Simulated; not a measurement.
# NaFeZr2F11, PBE: a self-consistent calculation at fixed positions

Program: an electronic-structure code (development build), plane waves with its own PAW datasets. The cell is strained, with displaced atoms. It was generated, and needn't be a real material.

## Input

Lengths are in Å, energies in eV and positions fractional. Keys for the starting density, mixing and convergence are left out.

```yaml
crystal:
  lattice:
    - [4.461408, 3.285001, 0.026889]
    - [4.486349, -3.318582, -0.007869]
    - [3.366778, -0.048598, -6.886511]
  atoms:
    - { symbol: Na, position: [0.976334, 0.991148, 0.016326] }
    - { symbol: Fe, position: [0.971237, 0.032763, 0.506243] }
    - { symbol: Zr, position: [0.511624, 0.492957, 0.770645] }
    - { symbol: Zr, position: [0.503937, 0.49966, 0.221072] }
    - { symbol: F, position: [0.478892, 0.491888, 0.519758] }
    - { symbol: F, position: [0.325732, 0.698615, 0.992248] }
    - { symbol: F, position: [0.635418, 0.345605, 0.00127] }
    - { symbol: F, position: [0.240534, 0.264177, 0.331921] }
    - { symbol: F, position: [0.733681, 0.752839, 0.644417] }
    - { symbol: F, position: [0.265322, 0.253872, 0.898913] }
    - { symbol: F, position: [0.748187, 0.762445, 0.087649] }
    - { symbol: F, position: [0.203335, 0.8285, 0.699213] }
    - { symbol: F, position: [0.212138, 0.749322, 0.293701] }
    - { symbol: F, position: [0.787607, 0.194892, 0.316222] }
    - { symbol: F, position: [0.802241, 0.229492, 0.671954] }
kpoints:
  mp_grid: { grid: [4, 4, 3], shift: [0.0, 0.0, 0.5] }
magnetization:
  spin_polarized: false
scf:
  occupations: { method: fermi_dirac }
  lower_state_search: "off"
hamiltonian:
  pseudopotentials: { kind: paw }
  xc: pbe
basis:
  ecutwfc: 420
```

## Result

- Free energy: -23241.0547 eV per cell, -1549.4036 eV per atom (its zero depends on the PAW datasets)
- Energy extrapolated to zero smearing: -23241.0269 eV per cell
- Valence electrons: 126
- k-points at the start of the run: 26
- Spin: not polarised

Electrons near each atom are the smooth valence density's integral over a sphere (radii in Å: Na 1.40, Fe 1.40, Zr 1.40, F 0.96). The spheres may overlap, only waves up to 11 Å⁻¹ are summed, and the values aren't ionic charges.

| Atom | Electrons |
|---|---|
| Na 1 | 8.77 |
| Fe 2 | 15.96 |
| Zr 3 | 10.80 |
| Zr 4 | 10.70 |
| F 5 | 6.78 |
| F 6 | 6.79 |
| F 7 | 6.88 |
| F 8 | 6.74 |
| F 9 | 6.76 |
| F 10 | 6.75 |
| F 11 | 6.76 |
| F 12 | 6.70 |
| F 13 | 6.79 |
| F 14 | 6.78 |
| F 15 | 6.82 |

Long-wave Fourier components of the smooth valence density, as its integral over the cell times exp(-iG·r), in electrons:

| h k l | d, Å | Re | Im |
|---|---|---|---|
| 0 0 1 | 6.893 | -2.72 | 0.59 |
| 0 1 0 | 5.110 | -2.34 | -2.51 |
| 1 0 0 | 5.099 | -3.77 | 2.48 |
| 0 1 1 | 4.816 | -11.6 | 6.46 |
| 1 0 1 | 4.756 | -15.2 | -5.10 |
| 1 1 1 | 4.416 | -4.80 | 2.65 |
| 1 1 0 | 4.023 | 52.8 | 2.24 |
| 1 0 -1 | 3.656 | -7.90 | -1.68 |
| 0 1 -1 | 3.638 | -5.84 | 4.63 |
| 1 1 2 | 3.473 | 3.52 | -1.99 |
| 0 0 2 | 3.447 | 6.75 | -5.34 |
| 0 1 2 | 3.333 | 36.3 | -3.33 |
| 1 -1 0 | 3.302 | 34.2 | 5.18 |
| 1 0 2 | 3.296 | 35.6 | 5.01 |

This state isn't known to be the ground state.
